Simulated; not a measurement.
# CeMn, PBE: a self-consistent calculation at fixed positions

Program: an electronic-structure code (development build), plane waves with its own PAW datasets. The cell is a known structure type with other elements put in, at an estimated volume. It was generated, and needn't be a real material.

## Input

Lengths are in Å, energies in eV and positions fractional. Keys for the starting density, mixing and convergence are left out.

```yaml
crystal:
  lattice:
    - [3.24249949, 0.0, 0.0]
    - [-1.62124974, 2.8080902, 0.0]
    - [0.0, 0.0, 5.02302189]
  atoms:
    - { symbol: Ce, position: [0.3333, 0.6667, 0.5] }
    - { symbol: Mn, position: [0.0, 0.0, 0.0] }
kpoints:
  mp_grid: { grid: [6, 6, 4], shift: [0.0, 0.0, 0.0] }
magnetization:
  spin_polarized: true
scf:
  occupations: { method: gaussian, width: 0.1538 }
hamiltonian:
  pseudopotentials: { kind: paw }
  xc: pbe
basis:
  ecutwfc: 420
```

## Result

- Free energy: -10473.5250 eV per cell, -5236.7625 eV per atom (its zero depends on the PAW datasets)
- Energy extrapolated to zero smearing: -10473.4974 eV per cell
- Valence electrons: 27
- k-points at the start of the run: 39
- Spin: collinear
- Total spin moment of the cell: about 2.7 μB

Electrons near each atom are the smooth valence density's integral over a sphere (radii in Å: Ce 1.40, Mn 1.40). The spheres may overlap, only waves up to 11 Å⁻¹ are summed, and the values aren't ionic charges. The spin moments are the program's own, from other spheres that don't overlap.

| Atom | Electrons | Spin moment, μB |
|---|---|---|
| Ce 1 | 9.58 | -0.77 |
| Mn 2 | 14.03 | 3.68 |

Long-wave Fourier components of the smooth valence density, as its integral over the cell times exp(-iG·r), in electrons:

| h k l | d, Å | Re | Im |
|---|---|---|---|
| 0 0 1 | 5.023 | 4.64 | 0.00 |
| 0 1 0 | 2.808 | 7.93 | 3.47 |
| 1 0 0 | 2.808 | 7.93 | -3.47 |
| 1 -1 0 | 2.808 | 7.93 | 3.47 |
| 0 0 2 | 2.511 | 12.3 | 0.00 |
| 0 1 1 | 2.451 | 10.4 | -2.56 |
| 0 1 -1 | 2.451 | 10.4 | -2.56 |
| 1 0 1 | 2.451 | 10.4 | 2.56 |
| 1 0 -1 | 2.451 | 10.4 | 2.56 |
| 1 -1 1 | 2.451 | 10.4 | -2.56 |
| 1 -1 -1 | 2.451 | 10.4 | -2.56 |
| 0 1 2 | 1.872 | 6.47 | 0.94 |
| 0 1 -2 | 1.872 | 6.47 | 0.94 |
| 1 0 2 | 1.872 | 6.47 | -0.94 |

This state isn't known to be the ground state. An open f shell has many self-consistent states, and a run often ends in a higher one.
